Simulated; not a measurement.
# H2Sn2Ga2Ca2NiTm2In8, PBE: a self-consistent calculation at fixed positions

Program: an electronic-structure code (development build), plane waves with its own PAW datasets. The cell is a stack of two films. It was generated, and needn't be a real material.

## Input

Lengths are in Å, energies in eV and positions fractional. Keys for the starting density, mixing and convergence are left out.

```yaml
crystal:
  lattice:
    - [4.395585, 0.001189, 0.000551]
    - [0.001267, 4.685723, -0.000876]
    - [0.002481, -0.003706, 19.831382]
  atoms:
    - { symbol: H, position: [0.123724, 0.349429, 0.084618] }
    - { symbol: H, position: [0.643309, 0.283557, 0.296072] }
    - { symbol: Sn, position: [0.617132, 0.786813, 0.035251] }
    - { symbol: Sn, position: [0.115343, 0.764066, 0.214809] }
    - { symbol: Ga, position: [0.174199, 0.963428, 0.083332] }
    - { symbol: Ga, position: [0.60574, 0.975631, 0.289512] }
    - { symbol: Ca, position: [0.651125, 0.338538, 0.158608] }
    - { symbol: Ca, position: [0.106853, 0.348933, 0.356221] }
    - { symbol: Ni, position: [0.883036, 0.035279, 0.611248] }
    - { symbol: Tm, position: [0.909458, 0.066348, 0.80316] }
    - { symbol: Tm, position: [0.85823, 0.997889, 0.446868] }
    - { symbol: In, position: [0.421576, 0.025328, 0.917816] }
    - { symbol: In, position: [0.955383, 0.563324, 0.899197] }
    - { symbol: In, position: [0.885462, 0.570579, 0.688108] }
    - { symbol: In, position: [0.459329, 0.066186, 0.687334] }
    - { symbol: In, position: [0.920441, 0.526621, 0.539283] }
    - { symbol: In, position: [0.438718, 0.042658, 0.56176] }
    - { symbol: In, position: [0.442949, 0.524409, 0.794504] }
    - { symbol: In, position: [0.451106, 0.554612, 0.444482] }
kpoints:
  mp_grid: { grid: [4, 4, 1], shift: [0.0, 0.0, 0.0] }
magnetization:
  spin_polarized: false
scf:
  occupations: { method: fermi_dirac }
  lower_state_search: "off"
hamiltonian:
  pseudopotentials: { kind: paw }
  xc: pbe
basis:
  ecutwfc: 420
```

## Result

- Free energy: -99723.2675 eV per cell, -5248.5930 eV per atom (its zero depends on the PAW datasets)
- Energy extrapolated to zero smearing: -99722.8593 eV per cell
- Valence electrons: 244
- k-points at the start of the run: 10
- Spin: not polarised

Electrons near each atom are the smooth valence density's integral over a sphere (radii in Å: H 0.66, Sn 1.40, Ga 1.40, Ca 1.40, Ni 1.38, Tm 1.40, In 1.40). The spheres may overlap, only waves up to 11 Å⁻¹ are summed, and the values aren't ionic charges.

| Atom | Electrons |
|---|---|
| H 1 | 0.60 |
| H 2 | 0.74 |
| Sn 3 | 12.45 |
| Sn 4 | 12.27 |
| Ga 5 | 12.25 |
| Ga 6 | 12.23 |
| Ca 7 | 8.43 |
| Ca 8 | 8.69 |
| Ni 9 | 18.04 |
| Tm 10 | 21.01 |
| Tm 11 | 21.12 |
| In 12 | 11.49 |
| In 13 | 11.49 |
| In 14 | 11.55 |
| In 15 | 11.74 |
| In 16 | 11.62 |
| In 17 | 11.89 |
| In 18 | 11.59 |
| In 19 | 11.77 |

Long-wave Fourier components of the smooth valence density, as its integral over the cell times exp(-iG·r), in electrons:

| h k l | d, Å | Re | Im |
|---|---|---|---|
| 0 0 1 | 19.831 | -24.5 | 26.2 |
| 0 0 2 | 9.916 | 3.08 | -0.97 |
| 0 0 3 | 6.611 | -19.7 | -6.46 |
| 0 0 4 | 4.958 | -4.42 | -6.15 |
| 0 1 0 | 4.686 | 49.4 | 7.14 |
| 0 1 -1 | 4.561 | -19.7 | 9.29 |
| 0 1 1 | 4.560 | 5.65 | 18.5 |
| 1 0 0 | 4.396 | 17.0 | 30.6 |
| 1 0 1 | 4.292 | -26.0 | -10.3 |
| 1 0 -1 | 4.291 | 1.71 | -30.3 |
| 0 1 -2 | 4.237 | -0.07 | 22.1 |
| 0 1 2 | 4.236 | 10.3 | -1.79 |
| 1 0 2 | 4.019 | -2.66 | 2.91 |
| 1 0 -2 | 4.018 | -2.41 | 2.84 |

This state isn't known to be the ground state.
